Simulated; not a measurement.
# O8Ta2La2Tl, a composed functional: a self-consistent calculation at fixed positions

Program: an electronic-structure code (development build), plane waves with its own PAW datasets. The cell is a crystal's, with a point defect. It was generated, and needn't be a real material.

## Input

Lengths are in Å, energies in eV and positions fractional. Keys for the starting density, mixing and convergence are left out.

```yaml
crystal:
  lattice:
    - [-5.797454, -0.143415, 0.019366]
    - [-0.01349, 0.041061, 4.291304]
    - [0.178604, 7.995859, 2.221833]
  atoms:
    - { symbol: O, position: [0.572457, 0.691691, 0.611442] }
    - { symbol: O, position: [0.080236, 0.307493, 0.403031] }
    - { symbol: Ta, position: [0.759336, 0.597192, 0.824706] }
    - { symbol: Ta, position: [0.284781, 0.4141, 0.169592] }
    - { symbol: O, position: [0.041303, 0.646666, 0.681004] }
    - { symbol: O, position: [0.562416, 0.317839, 0.316005] }
    - { symbol: La, position: [0.819037, 0.838095, 0.340927] }
    - { symbol: La, position: [0.322756, 0.188331, 0.67333] }
    - { symbol: O, position: [0.756335, 0.062294, 0.837452] }
    - { symbol: O, position: [0.232397, 0.901029, 0.177457] }
    - { symbol: O, position: [0.433645, 0.544673, 0.925535] }
    - { symbol: O, position: [0.909751, 0.445649, 0.065469] }
    - { symbol: Tl, position: [0.318836, 0.855781, 0.412517] }
kpoints:
  mp_grid: { grid: [3, 5, 3], shift: [0.0, 0.0, 0.5] }
magnetization:
  spin_polarized: false
scf:
  occupations: { method: fermi_dirac }
  lower_state_search: "off"
hamiltonian:
  pseudopotentials: { kind: paw }
  xc: { exchange: { rpw86: 0.25, pbe: 0.75 }, correlation: lda }
basis:
  ecutwfc: 420
```

## Result

- Free energy: -48912.1501 eV per cell, -3762.4731 eV per atom (its zero depends on the PAW datasets)
- Energy extrapolated to zero smearing: -48912.0895 eV per cell
- Valence electrons: 109
- k-points at the start of the run: 23
- Spin: not polarised

Electrons near each atom are the smooth valence density's integral over a sphere (radii in Å: O 0.95, Ta 1.40, La 1.40, Tl 1.40). The spheres may overlap, only waves up to 11 Å⁻¹ are summed, and the values aren't ionic charges.

| Atom | Electrons |
|---|---|
| O 1 | 5.84 |
| O 2 | 5.71 |
| Ta 3 | 11.36 |
| Ta 4 | 11.25 |
| O 5 | 5.68 |
| O 6 | 5.76 |
| La 7 | 8.15 |
| La 8 | 8.16 |
| O 9 | 5.68 |
| O 10 | 5.81 |
| O 11 | 5.68 |
| O 12 | 5.66 |
| Tl 13 | 12.04 |

Long-wave Fourier components of the smooth valence density, as its integral over the cell times exp(-iG·r), in electrons:

| h k l | d, Å | Re | Im |
|---|---|---|---|
| 0 0 1 | 7.967 | -6.30 | -5.00 |
| 1 0 0 | 5.792 | -5.55 | -8.19 |
| 1 0 -1 | 4.796 | 19.8 | 10.0 |
| 1 0 1 | 4.582 | -14.9 | 6.44 |
| 0 1 1 | 4.163 | -20.1 | -10.2 |
| 0 1 0 | 4.123 | -13.3 | 7.32 |
| 0 0 2 | 3.984 | -14.0 | 8.52 |
| 1 1 0 | 3.390 | -6.02 | -3.85 |
| 1 -1 -1 | 3.390 | -0.31 | -2.57 |
| 1 1 1 | 3.372 | 6.17 | -1.55 |
| 0 1 2 | 3.370 | -3.74 | 8.67 |
| 1 0 -2 | 3.358 | 15.6 | 0.42 |
| 1 -1 0 | 3.329 | 4.51 | -2.91 |
| 0 1 -1 | 3.307 | -4.46 | -1.17 |

This state isn't known to be the ground state.
